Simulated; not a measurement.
# VP, PBE: a self-consistent calculation at fixed positions

Program: an electronic-structure code (development build), plane waves with its own PAW datasets. The cell is a known structure type with other elements put in, at an estimated volume. It was generated, and needn't be a real material.

## Input

Lengths are in Å, energies in eV and positions fractional. Keys for the starting density, mixing and convergence are left out.

```yaml
crystal:
  lattice:
    - [0.0, 2.76842105, 2.76842105]
    - [2.76842105, 0.0, 2.76842105]
    - [2.76842105, 2.76842105, 0.0]
  atoms:
    - { symbol: V, position: [0.0, 0.0, 0.0], spin: 2.0 }
    - { symbol: P, position: [0.25, 0.25, 0.25] }
kpoints:
  mp_grid: { grid: [6, 6, 6], shift: [0.0, 0.0, 0.0] }
magnetization:
  spin_polarized: true
scf:
  occupations: { method: fermi_dirac }
hamiltonian:
  pseudopotentials: { kind: paw }
  xc: pbe
basis:
  ecutwfc: 420
```

## Result

- Free energy: -3668.2552 eV per cell, -1834.1276 eV per atom (its zero depends on the PAW datasets)
- Energy extrapolated to zero smearing: -3668.2233 eV per cell
- Valence electrons: 18
- k-points at the start of the run: 16
- Spin: collinear
- Total spin moment of the cell: about 1.9 μB

Electrons near each atom are the smooth valence density's integral over a sphere (radii in Å: V 1.40, P 1.39). The spheres may overlap, only waves up to 11 Å⁻¹ are summed, and the values aren't ionic charges. The spin moments are the program's own, from other spheres that don't overlap.

| Atom | Electrons | Spin moment, μB |
|---|---|---|
| V 1 | 12.12 | 1.69 |
| P 2 | 4.73 | -0.12 |

Long-wave Fourier components of the smooth valence density, as the integral over the cell of the density times exp(-iG·r), in electrons:

| h k l | d, Å | Re | Im |
|---|---|---|---|
| 0 0 1 | 3.197 | 8.65 | -2.10 |
| 0 1 0 | 3.197 | 8.65 | -2.10 |
| 1 0 0 | 3.197 | 8.65 | -2.10 |
| 1 1 1 | 3.197 | 8.65 | 2.10 |
| 0 1 1 | 2.768 | 6.37 | 0.00 |
| 1 0 1 | 2.768 | 6.37 | 0.00 |
| 1 1 0 | 2.768 | 6.37 | 0.00 |
| 0 1 -1 | 1.958 | 5.88 | 0.00 |
| 1 0 -1 | 1.958 | 5.88 | 0.00 |
| 1 1 2 | 1.958 | 5.88 | 0.00 |
| 1 2 1 | 1.958 | 5.88 | 0.00 |
| 1 -1 0 | 1.958 | 5.88 | 0.00 |
| 2 1 1 | 1.958 | 5.88 | 0.00 |
| 0 1 2 | 1.669 | 4.50 | -0.14 |

This state isn't known to be the ground state.
